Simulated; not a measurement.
# Au4Ce2, r2SCAN: a self-consistent calculation at fixed positions

Program: an electronic-structure code (development build), plane waves with its own PAW datasets. The cell is a known structure type with other elements put in, at an estimated volume. It was generated, and needn't be a real material.

## Input

Lengths are in Å, energies in eV and positions fractional. Keys for the starting density, mixing and convergence are left out.

```yaml
crystal:
  lattice:
    - [0.0, 4.14813551, 4.14813551]
    - [4.14813551, 0.0, 4.14813551]
    - [4.14813551, 4.14813551, 0.0]
  atoms:
    - { symbol: Au, position: [0.625, 0.625, 0.625] }
    - { symbol: Au, position: [0.125, 0.625, 0.625] }
    - { symbol: Au, position: [0.625, 0.625, 0.125] }
    - { symbol: Au, position: [0.625, 0.125, 0.625] }
    - { symbol: Ce, position: [0.0, 0.0, 0.0] }
    - { symbol: Ce, position: [0.25, 0.25, 0.25] }
kpoints:
  mp_grid: { grid: [4, 4, 4], shift: [0.0, 0.0, 0.0] }
magnetization:
  spin_polarized: true
scf:
  occupations: { method: fermi_dirac }
hamiltonian:
  pseudopotentials: { kind: paw }
  xc: r2scan
basis:
  ecutwfc: 500
```

## Result

- Free energy: -65836.5490 eV per cell, -10972.7582 eV per atom (its zero depends on the PAW datasets)
- Energy extrapolated to zero smearing: -65836.4376 eV per cell
- Valence electrons: 100
- k-points at the start of the run: 8
- Spin: collinear
- Total spin moment of the cell: about 2.7 μB

Electrons near each atom are the smooth valence density's integral over a sphere (radii in Å: Au 1.40, Ce 1.40). The spheres may overlap, only waves up to 11 Å⁻¹ are summed, and the values aren't ionic charges. The spin moments are the program's own, from other spheres that don't overlap.

| Atom | Electrons | Spin moment, μB |
|---|---|---|
| Au 1 | 17.83 | 0.00 |
| Au 2 | 17.83 | 0.00 |
| Au 3 | 17.83 | 0.00 |
| Au 4 | 17.83 | 0.00 |
| Ce 5 | 9.26 | 1.19 |
| Ce 6 | 9.26 | 1.19 |

Long-wave Fourier components of the smooth valence density, as its integral over the cell times exp(-iG·r), in electrons:

| h k l | d, Å | Re | Im |
|---|---|---|---|
| 0 0 1 | 4.790 | -14.2 | 14.2 |
| 0 1 0 | 4.790 | -14.2 | 14.2 |
| 1 0 0 | 4.790 | -14.2 | 14.2 |
| 1 1 1 | 4.790 | -14.2 | -14.2 |
| 0 1 -1 | 2.933 | 8.70 | 0.00 |
| 1 0 -1 | 2.933 | 8.70 | 0.00 |
| 1 1 2 | 2.933 | 8.70 | 0.00 |
| 1 2 1 | 2.933 | 8.70 | 0.00 |
| 1 -1 0 | 2.933 | 8.70 | 0.00 |
| 2 1 1 | 2.933 | 8.70 | 0.00 |
| 0 2 1 | 2.501 | 17.0 | 17.0 |
| 1 2 2 | 2.501 | 17.0 | -17.0 |
| 2 0 1 | 2.501 | 17.0 | 17.0 |
| 2 1 2 | 2.501 | 17.0 | -17.0 |

This state isn't known to be the ground state. An open f shell has many self-consistent states, and a run often ends in a higher one.
